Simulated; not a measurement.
# Br6Pt2, r2SCAN: a self-consistent calculation at fixed positions

Program: an electronic-structure code (development build), plane waves with its own PAW datasets. The cell is a known structure type with other elements put in, then strained and with its atoms displaced. It was generated, and needn't be a real material.

## Input

Lengths are in Å, energies in eV and positions fractional. Keys for the starting density, mixing and convergence are left out.

```yaml
crystal:
  lattice:
    - [2.970024, 5.442508, -0.027791]
    - [3.203991, -5.577664, -0.056424]
    - [2.138332, -0.060877, -6.06976]
  atoms:
    - { symbol: Br, position: [0.225239, 0.217583, 0.788806] }
    - { symbol: Br, position: [0.767347, 0.775934, 0.223492] }
    - { symbol: Br, position: [0.423063, 0.077744, 0.218319] }
    - { symbol: Br, position: [0.932866, 0.582368, 0.775291] }
    - { symbol: Br, position: [0.579509, 0.92884, 0.786501] }
    - { symbol: Br, position: [0.079651, 0.421536, 0.219557] }
    - { symbol: Pt, position: [0.17334, 0.846567, 0.992041] }
    - { symbol: Pt, position: [0.834515, 0.164512, 0.993175] }
kpoints:
  mp_grid: { grid: [4, 4, 3], shift: [0.5, 0.0, 0.5] }
magnetization:
  spin_polarized: false
scf:
  occupations: { method: fermi_dirac, width: 0.0679 }
  lower_state_search: "off"
hamiltonian:
  pseudopotentials: { kind: paw }
  xc: r2scan
basis:
  ecutwfc: 500
```

## Result

- Free energy: -41831.3576 eV per cell, -5228.9197 eV per atom (its zero depends on the PAW datasets)
- Energy extrapolated to zero smearing: -41831.2929 eV per cell
- Valence electrons: 78
- k-points at the start of the run: 24
- Spin: not polarised

Electrons near each atom are the smooth valence density's integral over a sphere (radii in Å: Br 1.40, Pt 1.40). The spheres may overlap, only waves up to 11 Å⁻¹ are summed, and the values aren't ionic charges.

| Atom | Electrons |
|---|---|
| Br 1 | 6.35 |
| Br 2 | 6.22 |
| Br 3 | 6.25 |
| Br 4 | 6.22 |
| Br 5 | 6.34 |
| Br 6 | 6.17 |
| Pt 7 | 17.32 |
| Pt 8 | 17.32 |

Long-wave Fourier components of the smooth valence density, as the integral over the cell of the density times exp(-iG·r), in electrons:

| h k l | d, Å | Re | Im |
|---|---|---|---|
| 0 0 1 | 6.040 | 37.8 | 1.31 |
| 1 -1 0 | 5.506 | -15.8 | -0.04 |
| 0 1 0 | 5.211 | 18.1 | -0.59 |
| 1 0 0 | 5.046 | 15.8 | -0.59 |
| 0 1 1 | 4.746 | 16.6 | 0.06 |
| 1 0 1 | 4.607 | 14.4 | 0.37 |
| 1 -1 -1 | 4.078 | -13.4 | 1.03 |
| 1 -1 1 | 4.060 | -12.1 | -0.85 |
| 0 1 -1 | 3.449 | 13.2 | -1.54 |
| 1 0 -1 | 3.405 | 10.9 | -1.46 |
| 1 -2 0 | 3.157 | -21.4 | -1.08 |
| 0 1 2 | 3.060 | 11.0 | 0.99 |
| 1 1 1 | 3.054 | 20.0 | -0.18 |
| 1 -2 -1 | 3.048 | -4.80 | 0.24 |

This state isn't known to be the ground state.
